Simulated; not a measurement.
# TiNiF6, r2SCAN with spin-orbit coupling: a self-consistent calculation at fixed positions

Program: an electronic-structure code (development build), plane waves with its own PAW datasets. The cell is a known structure type with other elements put in, at an estimated volume. It was generated, and needn't be a real material.

## Input

Lengths are in Å, energies in eV and positions fractional. Keys for the starting density, mixing and convergence are left out.

```yaml
crystal:
  lattice:
    - [0.0, 5.475092, 0.0]
    - [5.475092, 0.0, 0.0]
    - [2.737546, 2.737546, -4.176831]
  atoms:
    - { symbol: Ti, position: [0.0, 0.0, 0.0], spin: 1, spin_axis: [-0.22685, 0.89536, 0.38325] }
    - { symbol: Ni, position: [0.5, 0.5, 0.0], spin: 2, spin_axis: [-0.22685, 0.89536, 0.38325] }
    - { symbol: F, position: [0.244, 0.244, 0.0] }
    - { symbol: F, position: [0.244, 0.756, 0.0] }
    - { symbol: F, position: [0.756, 0.756, 0.0] }
    - { symbol: F, position: [0.756, 0.244, 0.0] }
    - { symbol: F, position: [0.216, 0.216, 0.568] }
    - { symbol: F, position: [0.784, 0.784, 0.432] }
kpoints:
  mp_grid: { grid: [4, 4, 4], shift: [0.0, 0.0, 0.5] }
magnetization:
  noncollinear: true
  spin_orbit: true
scf:
  occupations: { method: cold, width: 0.1699 }
hamiltonian:
  pseudopotentials: { kind: paw_fr }
  xc: r2scan
basis:
  ecutwfc: 500
```

## Result

- Free energy: -13212.8431 eV per cell, -1651.6054 eV per atom (its zero depends on the PAW datasets)
- Energy extrapolated to zero smearing: -13212.8431 eV per cell
- Valence electrons: 72
- k-points at the start of the run: 32
- Spin: spinor wavefunctions
- Total spin moment of the cell: about (-0.5, 1.8, 0.8) μB

Electrons near each atom are the smooth valence density's integral over a sphere (radii in Å: Ti 1.40, Ni 1.38, F 0.96). The spheres may overlap, only waves up to 11 Å⁻¹ are summed, and the values aren't ionic charges. The spin moments are the program's own, under a smooth weight round each atom that overlaps its neighbours', so an atom can show some of a neighbour's spin and they needn't add up to the total.

| Atom | Electrons | Spin moment (x, y, z), μB |
|---|---|---|
| Ti 1 | 12.47 | -0.01, 0.03, 0.01 |
| Ni 2 | 17.17 | -0.40, 1.58, 0.68 |
| F 3 | 6.77 | -0.02, 0.08, 0.03 |
| F 4 | 6.77 | -0.02, 0.08, 0.03 |
| F 5 | 6.77 | -0.02, 0.08, 0.03 |
| F 6 | 6.77 | -0.02, 0.08, 0.03 |
| F 7 | 6.75 | -0.01, 0.03, 0.01 |
| F 8 | 6.75 | -0.01, 0.03, 0.01 |

Long-wave Fourier components of the smooth valence density, as its integral over the cell times exp(-iG·r), in electrons:

| h k l | d, Å | Re | Im |
|---|---|---|---|
| 0 1 0 | 4.579 | -2.70 | 0.00 |
| 1 0 0 | 4.579 | -2.70 | 0.00 |
| 0 1 1 | 4.579 | -2.70 | 0.00 |
| 1 0 1 | 4.579 | -2.70 | 0.00 |
| 0 0 1 | 4.177 | 37.1 | 0.00 |
| 1 1 1 | 3.872 | 35.1 | 0.00 |
| 1 -1 0 | 3.872 | 35.1 | 0.00 |
| 1 1 0 | 2.839 | 10.1 | 0.00 |
| 1 1 2 | 2.839 | 10.1 | 0.00 |
| 1 -1 1 | 2.839 | 10.1 | 0.00 |
| 1 -1 -1 | 2.839 | 10.1 | 0.00 |
| 0 2 1 | 2.737 | 8.91 | 0.00 |
| 2 0 1 | 2.737 | 8.91 | 0.00 |
| 0 1 2 | 2.482 | -11.3 | 0.00 |

This state isn't known to be the ground state.
